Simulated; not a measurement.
# SnHgK2Se4, r2SCAN: a self-consistent calculation at fixed positions

Program: an electronic-structure code (development build), plane waves with its own PAW datasets. The cell matches entry 1535475 of the Crystallography Open Database, at 1.018 times its volume per atom.

## Input

Lengths are in Å, energies in eV and positions fractional. Keys for the starting density, mixing and convergence are left out.

```yaml
crystal:
  lattice:
    - [-4.05757787, 4.05757787, 3.49511644]
    - [4.05757787, -4.05757787, 3.49511644]
    - [4.05757787, 4.05757787, -3.49511644]
  atoms:
    - { symbol: Sn, position: [0.5, 0.5, 0.0] }
    - { symbol: Hg, position: [0.0, 0.0, 0.0] }
    - { symbol: K, position: [0.5, 0.0, 0.5] }
    - { symbol: K, position: [0.0, 0.5, 0.5] }
    - { symbol: Se, position: [0.5641, 0.5641, 0.6556] }
    - { symbol: Se, position: [0.4359, 0.0915, 0.0] }
    - { symbol: Se, position: [0.9085, 0.9085, 0.3444] }
    - { symbol: Se, position: [0.0915, 0.4359, 0.0] }
kpoints:
  mp_grid: { grid: [4, 4, 3], shift: [0.0, 0.0, 0.5] }
magnetization:
  spin_polarized: false
scf:
  occupations: { method: gaussian, width: 0.1184 }
  lower_state_search: "off"
hamiltonian:
  pseudopotentials: { kind: paw }
  xc: r2scan
basis:
  ecutwfc: 500
```

## Result

- Free energy: -44870.8895 eV per cell, -5608.8612 eV per atom (its zero depends on the PAW datasets)
- Energy extrapolated to zero smearing: -44870.8895 eV per cell
- Valence electrons: 116
- k-points at the start of the run: 17
- Spin: not polarised

Electrons near each atom are the smooth valence density's integral over a sphere (radii in Å: Sn 1.40, Hg 1.40, K 1.40, Se 1.40). The spheres may overlap, only waves up to 11 Å⁻¹ are summed, and the values aren't ionic charges.

| Atom | Electrons |
|---|---|
| Sn 1 | 12.25 |
| Hg 2 | 18.58 |
| K 3 | 7.83 |
| K 4 | 7.83 |
| Se 5 | 15.03 |
| Se 6 | 15.03 |
| Se 7 | 15.03 |
| Se 8 | 15.03 |

Long-wave Fourier components of the smooth valence density, as its integral over the cell times exp(-iG·r), in electrons:

| h k l | d, Å | Re | Im |
|---|---|---|---|
| 1 -1 0 | 5.738 | 26.8 | 0.00 |
| 0 0 1 | 5.738 | 26.8 | 0.00 |
| 0 1 0 | 5.296 | 3.40 | 0.00 |
| 0 1 -1 | 5.296 | 3.40 | 0.00 |
| 1 0 0 | 5.296 | 3.40 | 0.00 |
| 1 0 -1 | 5.296 | 3.40 | 0.00 |
| 1 -1 -1 | 4.058 | 9.03 | 0.00 |
| 1 -1 1 | 4.058 | 9.03 | 0.00 |
| 1 1 -1 | 3.495 | -12.9 | 0.00 |
| 0 1 1 | 3.221 | 5.70 | -33.3 |
| 0 1 -2 | 3.221 | 5.70 | -33.3 |
| 1 0 1 | 3.221 | 5.70 | -33.3 |
| 1 0 -2 | 3.221 | 5.70 | -33.3 |
| 1 -2 0 | 3.221 | 5.70 | -33.3 |

This state isn't known to be the ground state.
